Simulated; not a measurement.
# Lu, PBE: a self-consistent calculation at fixed positions

Program: an electronic-structure code (development build), plane waves with its own PAW datasets. The cell is a known structure type with other elements put in, then strained and with its atoms displaced. It was generated, and needn't be a real material.

## Input

Lengths are in Å, energies in eV and positions fractional. Keys for the starting density, mixing and convergence are left out.

```yaml
crystal:
  lattice:
    - [-2.001488, 1.971775, 2.029604]
    - [1.953562, -1.882906, 1.89281]
    - [1.995913, 1.877331, -1.940735]
  atoms:
    - { symbol: Lu, position: [0.992683, 0.020555, 0.966965] }
kpoints:
  mp_grid: { grid: [6, 7, 6], shift: [0.5, 0.0, 0.5] }
magnetization:
  spin_polarized: false
scf:
  occupations: { method: fermi_dirac }
  lower_state_search: "off"
hamiltonian:
  pseudopotentials: { kind: paw }
  xc: pbe
basis:
  ecutwfc: 420
```

## Result

- Free energy: -14732.3147 eV per cell, -14732.3147 eV per atom (its zero depends on the PAW datasets)
- Energy extrapolated to zero smearing: -14732.2797 eV per cell
- Valence electrons: 25
- k-points at the start of the run: 126
- Spin: not polarised

Electrons near each atom are the smooth valence density's integral over a sphere (radii in Å: Lu 1.40). The spheres may overlap, only waves up to 11 Å⁻¹ are summed, and the values aren't ionic charges.

| Atom | Electrons |
|---|---|
| Lu 1 | 22.82 |

Long-wave Fourier components of the smooth valence density, as its integral over the cell times exp(-iG·r), in electrons:

| h k l | d, Å | Re | Im |
|---|---|---|---|
| 1 0 -1 | 2.816 | 16.2 | -2.65 |
| 1 0 0 | 2.810 | 16.4 | 0.76 |
| 1 -1 0 | 2.758 | 16.0 | 2.83 |
| 0 0 1 | 2.752 | 15.9 | 3.34 |
| 0 1 0 | 2.748 | 16.1 | -2.09 |
| 0 1 -1 | 2.684 | 15.1 | -5.28 |
| 1 -1 -1 | 1.974 | 12.5 | -0.41 |
| 1 1 -1 | 1.959 | 11.9 | -3.56 |
| 1 -1 1 | 1.923 | 11.3 | 4.54 |
| 2 0 -1 | 1.636 | 9.78 | -1.14 |
| 2 -1 -1 | 1.630 | 9.79 | 0.13 |
| 2 -1 0 | 1.614 | 9.41 | 2.11 |
| 1 1 0 | 1.608 | 9.55 | -0.80 |
| 1 0 -2 | 1.602 | 8.88 | -3.44 |

This state isn't known to be the ground state.
